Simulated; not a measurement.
# Ni6V2, PBEsol: a self-consistent calculation at fixed positions

Program: an electronic-structure code (development build), plane waves with its own PAW datasets. The cell is a known structure type with other elements put in, at an estimated volume. It was generated, and needn't be a real material.

## Input

Lengths are in Å, energies in eV and positions fractional. Keys for the starting density, mixing and convergence are left out.

```yaml
crystal:
  lattice:
    - [5.220599, 0.0, 0.0]
    - [-2.6103, 4.521173, 0.0]
    - [0.0, 0.0, 4.231744]
  atoms:
    - { symbol: Ni, position: [0.829, 0.658, 0.25] }
    - { symbol: Ni, position: [0.171, 0.829, 0.75] }
    - { symbol: Ni, position: [0.342, 0.171, 0.25] }
    - { symbol: Ni, position: [0.171, 0.342, 0.75] }
    - { symbol: Ni, position: [0.829, 0.171, 0.25] }
    - { symbol: Ni, position: [0.658, 0.829, 0.75] }
    - { symbol: V, position: [0.3333, 0.6667, 0.25] }
    - { symbol: V, position: [0.6666, 0.3333, 0.75] }
kpoints:
  mp_grid: { grid: [4, 4, 4], shift: [0.0, 0.0, 0.5] }
magnetization:
  spin_polarized: false
scf:
  occupations: { method: methfessel_paxton, width: 0.2835 }
  lower_state_search: "off"
hamiltonian:
  pseudopotentials: { kind: paw }
  xc: pbesol
basis:
  ecutwfc: 420
```

## Result

- Free energy: -40601.1632 eV per cell, -5075.1454 eV per atom (its zero depends on the PAW datasets)
- Energy extrapolated to zero smearing: -40601.1739 eV per cell
- Valence electrons: 134
- k-points at the start of the run: 14
- Spin: not polarised

Electrons near each atom are the smooth valence density's integral over a sphere (radii in Å: Ni 1.38, V 1.40). The spheres may overlap, only waves up to 11 Å⁻¹ are summed, and the values aren't ionic charges.

| Atom | Electrons |
|---|---|
| Ni 1 | 17.80 |
| Ni 2 | 17.80 |
| Ni 3 | 17.80 |
| Ni 4 | 17.80 |
| Ni 5 | 17.80 |
| Ni 6 | 17.80 |
| V 7 | 12.26 |
| V 8 | 12.26 |

Long-wave Fourier components of the smooth valence density, as the integral over the cell of the density times exp(-iG·r), in electrons:

| h k l | d, Å | Re | Im |
|---|---|---|---|
| 0 1 0 | 4.521 | 2.35 | 0.00 |
| 1 0 0 | 4.521 | 2.34 | 0.00 |
| 1 -1 0 | 4.521 | 2.34 | 0.00 |
| 0 1 1 | 3.090 | -10.8 | 0.00 |
| 0 1 -1 | 3.090 | 10.8 | 0.00 |
| 1 0 1 | 3.090 | 10.8 | 0.00 |
| 1 0 -1 | 3.090 | -10.8 | 0.00 |
| 1 -1 1 | 3.090 | -10.8 | 0.00 |
| 1 -1 -1 | 3.090 | 10.8 | 0.00 |
| 1 1 0 | 2.610 | -10.2 | 0.00 |
| 1 -2 0 | 2.610 | -10.2 | 0.00 |
| 2 -1 0 | 2.610 | -10.2 | 0.01 |
| 0 2 0 | 2.261 | -40.7 | 0.00 |
| 2 0 0 | 2.261 | -40.7 | 0.00 |

This state isn't known to be the ground state. Spin polarisation was switched off, and a magnetic state may lie much lower.
